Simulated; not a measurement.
# CoMgC2N6, r2SCAN: a self-consistent calculation at fixed positions

Program: an electronic-structure code (development build), plane waves with its own PAW datasets. The cell is a known structure type with other elements put in, at an estimated volume. It was generated, and needn't be a real material.

## Input

Lengths are in Å, energies in eV and positions fractional. Keys for the starting density, mixing and convergence are left out.

```yaml
crystal:
  lattice:
    - [2.33189776, 4.03896221, 0.0]
    - [-2.33189776, 4.03896221, 0.0]
    - [0.0, -2.69264181, 5.09011749]
  atoms:
    - { symbol: Co, position: [0.0, 0.0, 0.0] }
    - { symbol: Mg, position: [0.5, 0.5, 0.5] }
    - { symbol: C, position: [0.2435, 0.2435, 0.7305] }
    - { symbol: C, position: [0.7565, 0.7565, 0.2695] }
    - { symbol: "N", position: [0.7618, 0.7662, 0.8367] }
    - { symbol: "N", position: [0.3087, 0.7618, 0.8367] }
    - { symbol: "N", position: [0.7662, 0.3087, 0.8367] }
    - { symbol: "N", position: [0.2382, 0.2338, 0.1633] }
    - { symbol: "N", position: [0.6913, 0.2382, 0.1633] }
    - { symbol: "N", position: [0.2338, 0.6913, 0.1633] }
kpoints:
  mp_grid: { grid: [5, 5, 4], shift: [0.0, 0.0, 0.0] }
magnetization:
  spin_polarized: false
scf:
  occupations: { method: fermi_dirac }
  lower_state_search: "off"
hamiltonian:
  pseudopotentials: { kind: paw }
  xc: r2scan
basis:
  ecutwfc: 500
```

## Result

- Free energy: -9839.0033 eV per cell, -983.9003 eV per atom (its zero depends on the PAW datasets)
- Energy extrapolated to zero smearing: -9838.9078 eV per cell
- Valence electrons: 65
- k-points at the start of the run: 51
- Spin: not polarised

Electrons near each atom are the smooth valence density's integral over a sphere (radii in Å: Co 1.39, Mg 1.40, C 1.06, N 1.02). The spheres may overlap, only waves up to 11 Å⁻¹ are summed, and the values aren't ionic charges.

| Atom | Electrons |
|---|---|
| Co 1 | 20.97 |
| Mg 2 | 9.69 |
| C 3 | 2.94 |
| C 4 | 2.94 |
| N 5 | 4.70 |
| N 6 | 4.70 |
| N 7 | 4.70 |
| N 8 | 4.70 |
| N 9 | 4.70 |
| N 10 | 4.70 |

Long-wave Fourier components of the smooth valence density, as its integral over the cell times exp(-iG·r), in electrons:

| h k l | d, Å | Re | Im |
|---|---|---|---|
| 0 0 1 | 5.090 | 19.0 | 0.00 |
| 1 1 -1 | 3.905 | 4.83 | 0.00 |
| 0 1 0 | 3.905 | 4.84 | 0.00 |
| 1 0 0 | 3.905 | 4.84 | 0.00 |
| 0 1 -1 | 3.570 | 22.1 | 0.00 |
| 1 1 0 | 3.570 | 22.1 | 0.00 |
| 1 0 -1 | 3.570 | 22.1 | 0.00 |
| 0 1 1 | 2.774 | 16.4 | 0.00 |
| 1 0 1 | 2.774 | 16.4 | 0.00 |
| 1 1 -2 | 2.774 | 16.4 | 0.00 |
| 0 0 2 | 2.545 | 6.60 | 0.00 |
| 0 1 -2 | 2.436 | 10.8 | 0.00 |
| 1 1 1 | 2.436 | 10.8 | 0.00 |
| 1 0 -2 | 2.436 | 10.8 | 0.00 |

This state isn't known to be the ground state.
